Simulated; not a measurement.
# O8Na4Mn4, PBE: a self-consistent calculation at fixed positions

Program: an electronic-structure code (development build), plane waves with its own PAW datasets. The cell matches entry 1527537 of the Crystallography Open Database, at 1.027 times its volume per atom.

## Input

Lengths are in Å, energies in eV and positions fractional. Keys for the starting density, mixing and convergence are left out.

```yaml
crystal:
  lattice:
    - [2.88445405, 0.0, 4.82760149]
    - [0.0, 6.39442805, 0.0]
    - [2.88445405, 0.0, -4.82760149]
  atoms:
    - { symbol: O, position: [0.0, 0.172, 0.25] }
    - { symbol: O, position: [0.5, 0.172, 0.75] }
    - { symbol: O, position: [0.0, 0.828, 0.75] }
    - { symbol: O, position: [0.5, 0.828, 0.25] }
    - { symbol: Na, position: [0.25, 0.133, 0.0] }
    - { symbol: Na, position: [0.75, 0.133, 0.5] }
    - { symbol: Na, position: [0.25, 0.867, 0.5] }
    - { symbol: Na, position: [0.75, 0.867, 0.0] }
    - { symbol: O, position: [0.0, 0.582, 0.25] }
    - { symbol: O, position: [0.5, 0.582, 0.75] }
    - { symbol: O, position: [0.0, 0.418, 0.75] }
    - { symbol: O, position: [0.5, 0.418, 0.25] }
    - { symbol: Mn, position: [0.25, 0.6265, 0.0] }
    - { symbol: Mn, position: [0.75, 0.6265, 0.5] }
    - { symbol: Mn, position: [0.25, 0.3735, 0.5] }
    - { symbol: Mn, position: [0.75, 0.3735, 0.0] }
kpoints:
  mp_grid: { grid: [4, 3, 4], shift: [0.0, 0.5, 0.0] }
magnetization:
  spin_polarized: true
scf:
  occupations: { method: gaussian, width: 0.1422 }
hamiltonian:
  pseudopotentials: { kind: paw }
  xc: pbe
basis:
  ecutwfc: 420
```

## Result

- Free energy: -26088.3687 eV per cell, -1630.5230 eV per atom (its zero depends on the PAW datasets)
- Energy extrapolated to zero smearing: -26088.3687 eV per cell
- Valence electrons: 144
- k-points at the start of the run: 26 (the crystal's symmetry wasn't imposed)
- Spin: collinear
- Total spin moment of the cell: about 0.0 μB

Electrons near each atom are the smooth valence density's integral over a sphere (radii in Å: O 0.95, Na 1.40, Mn 1.40). The spheres may overlap, only waves up to 11 Å⁻¹ are summed, and the values aren't ionic charges. The spin moments are the program's own, from other spheres that don't overlap.

| Atom | Electrons | Spin moment, μB |
|---|---|---|
| O 1 | 5.69 | 0.00 |
| O 2 | 5.69 | 0.00 |
| O 3 | 5.69 | 0.00 |
| O 4 | 5.69 | 0.00 |
| Na 5 | 8.49 | 0.00 |
| Na 6 | 8.49 | 0.00 |
| Na 7 | 8.49 | 0.00 |
| Na 8 | 8.49 | 0.00 |
| O 9 | 5.68 | 0.00 |
| O 10 | 5.68 | 0.00 |
| O 11 | 5.68 | 0.00 |
| O 12 | 5.68 | 0.00 |
| Mn 13 | 14.93 | 3.08 |
| Mn 14 | 14.93 | -3.08 |
| Mn 15 | 14.93 | -3.08 |
| Mn 16 | 14.93 | 3.08 |

Long-wave Fourier components of the smooth valence density, as its integral over the cell times exp(-iG·r), in electrons:

| h k l | d, Å | Re | Im |
|---|---|---|---|
| 0 1 0 | 6.394 | -24.9 | 0.00 |
| 1 1 -1 | 3.853 | 19.5 | 0.00 |
| 1 -1 -1 | 3.853 | -19.5 | 0.00 |
| 0 2 0 | 3.197 | -4.47 | 0.00 |
| 1 2 -1 | 2.666 | -35.3 | 0.00 |
| 1 -2 -1 | 2.666 | 35.3 | 0.00 |
| 1 1 1 | 2.629 | 1.81 | 0.00 |
| 1 -1 1 | 2.629 | -1.81 | 0.00 |
| 0 0 2 | 2.476 | 29.6 | 0.00 |
| 2 0 0 | 2.476 | -29.6 | 0.00 |
| 2 0 -2 | 2.414 | -89.6 | 0.00 |
| 0 1 2 | 2.309 | -2.54 | 0.00 |
| 0 1 -2 | 2.309 | -2.54 | 0.00 |
| 2 1 0 | 2.309 | 2.51 | 0.00 |

This state isn't known to be the ground state.
